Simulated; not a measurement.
# LuSb3, PBE with spin-orbit coupling: a self-consistent calculation at fixed positions

Program: an electronic-structure code (development build), plane waves with its own PAW datasets. The cell is a known structure type with other elements put in, then strained and with its atoms displaced. It was generated, and needn't be a real material.

## Input

Lengths are in Å, energies in eV and positions fractional. Keys for the starting density, mixing and convergence are left out.

```yaml
crystal:
  lattice:
    - [4.697081, -0.012586, -0.024422]
    - [-0.012586, 4.552882, 0.015502]
    - [-0.024422, 0.015502, 4.580162]
  atoms:
    - { symbol: Lu, position: [0.057796, 0.933858, 0.946789] }
    - { symbol: Sb, position: [0.021285, 0.519876, 0.516398] }
    - { symbol: Sb, position: [0.488139, 0.023883, 0.46823] }
    - { symbol: Sb, position: [0.468481, 0.419971, 0.964121] }
kpoints:
  mp_grid: { grid: [4, 4, 4], shift: [0.5, 0.5, 0.0] }
magnetization:
  noncollinear: true
  spin_orbit: true
scf:
  occupations: { method: fermi_dirac }
hamiltonian:
  pseudopotentials: { kind: paw_fr }
  xc: pbe
basis:
  ecutwfc: 420
```

## Result

- Free energy: -34210.1292 eV per cell, -8552.5323 eV per atom (its zero depends on the PAW datasets)
- Energy extrapolated to zero smearing: -34210.0891 eV per cell
- Valence electrons: 70
- k-points at the start of the run: 32
- Spin: spinor wavefunctions, with every site's spin moment under 0.01 μB

Electrons near each atom are the smooth valence density's integral over a sphere (radii in Å: Lu 1.40, Sb 1.40). The spheres may overlap, only waves up to 11 Å⁻¹ are summed, and the values aren't ionic charges.

| Atom | Electrons |
|---|---|
| Lu 1 | 22.99 |
| Sb 2 | 13.21 |
| Sb 3 | 13.18 |
| Sb 4 | 13.22 |

Long-wave Fourier components of the smooth valence density, as its integral over the cell times exp(-iG·r), in electrons:

| h k l | d, Å | Re | Im |
|---|---|---|---|
| 1 0 0 | 4.697 | 7.97 | -12.2 |
| 0 0 1 | 4.580 | 7.97 | 8.32 |
| 0 1 0 | 4.553 | 8.71 | 2.53 |
| 1 0 -1 | 3.296 | 4.12 | -12.4 |
| 1 -1 0 | 3.278 | 3.03 | -17.6 |
| 1 0 1 | 3.262 | 9.17 | 0.33 |
| 1 1 0 | 3.260 | 6.50 | 10.1 |
| 0 1 1 | 3.240 | 5.69 | 3.33 |
| 0 1 -1 | 3.218 | 9.27 | 1.85 |
| 1 -1 -1 | 2.681 | 29.9 | -17.5 |
| 1 1 -1 | 2.659 | 37.9 | -4.22 |
| 1 1 1 | 2.653 | 34.7 | 10.5 |
| 1 -1 1 | 2.650 | 37.4 | -5.12 |
| 2 0 0 | 2.348 | 31.1 | -7.79 |

This state isn't known to be the ground state.
